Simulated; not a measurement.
# GeBaAg2Se4, r2SCAN: a self-consistent calculation at fixed positions

Program: an electronic-structure code (development build), plane waves with its own PAW datasets. The cell is a slab in vacuum. It was generated, and needn't be a real material.

## Input

Lengths are in Å, energies in eV and positions fractional. Keys for the starting density, mixing and convergence are left out.

```yaml
crystal:
  lattice:
    - [6.428163, 0.0, 0.0]
    - [1.339776, -10.661041, 0.0]
    - [0.0, 0.0, 19.36309606]
  atoms:
    - { symbol: Ge, position: [0.454162, 0.435893, 0.43897939] }
    - { symbol: Ba, position: [0.779787, 0.688971, 0.51811511] }
    - { symbol: Ag, position: [0.951093, 0.30272, 0.54941603] }
    - { symbol: Ag, position: [0.691148, 0.088283, 0.47851279] }
    - { symbol: Se, position: [0.582184, 0.423432, 0.56102062] }
    - { symbol: Se, position: [0.268494, 0.112006, 0.5353066] }
    - { symbol: Se, position: [0.262864, 0.779806, 0.54246362] }
    - { symbol: Se, position: [0.058043, 0.45073, 0.45273344] }
kpoints:
  mp_grid: { grid: [3, 2, 1], shift: [0.0, 0.5, 0.0] }
magnetization:
  spin_polarized: false
scf:
  occupations: { method: fermi_dirac }
  lower_state_search: "off"
hamiltonian:
  pseudopotentials: { kind: paw }
  xc: r2scan
efield:
  axis: 3
  dipole_correction: true
  amplitude: -0.06
basis:
  ecutwfc: 500
```

## Result

- Free energy: -47386.6968 eV per cell, -5923.3371 eV per atom (its zero depends on the PAW datasets)
- Energy extrapolated to zero smearing: -47386.6248 eV per cell
- Valence electrons: 126
- k-points at the start of the run: 3
- Spin: not polarised

Electrons near each atom are the smooth valence density's integral over a sphere (radii in Å: Ge 1.40, Ba 1.40, Ag 1.40, Se 1.40). The spheres may overlap, only waves up to 11 Å⁻¹ are summed, and the values aren't ionic charges.

| Atom | Electrons |
|---|---|
| Ge 1 | 12.54 |
| Ba 2 | 7.28 |
| Ag 3 | 17.95 |
| Ag 4 | 17.73 |
| Se 5 | 14.97 |
| Se 6 | 14.68 |
| Se 7 | 14.76 |
| Se 8 | 14.97 |

Long-wave Fourier components of the smooth valence density, as its integral over the cell times exp(-iG·r), in electrons:

| h k l | d, Å | Re | Im |
|---|---|---|---|
| 0 0 1 | 19.363 | -119 | 8.18 |
| 0 1 0 | 10.661 | -19.9 | -30.7 |
| 0 0 2 | 9.681 | 101 | -15.0 |
| 0 1 1 | 9.339 | 17.9 | 31.8 |
| 0 1 -1 | 9.339 | 16.8 | 25.9 |
| 0 1 2 | 7.167 | -11.2 | -29.1 |
| 0 1 -2 | 7.167 | -9.40 | -18.2 |
| 0 0 3 | 6.454 | -75.1 | 19.6 |
| 1 0 0 | 6.378 | -2.47 | -2.84 |
| 1 0 1 | 6.058 | 3.18 | 3.31 |
| 1 0 -1 | 6.058 | 0.62 | 1.58 |
| 1 1 0 | 5.801 | 8.94 | -7.31 |
| 1 1 1 | 5.557 | 6.10 | 12.8 |
| 1 1 -1 | 5.557 | -21.4 | 0.66 |

This state isn't known to be the ground state.
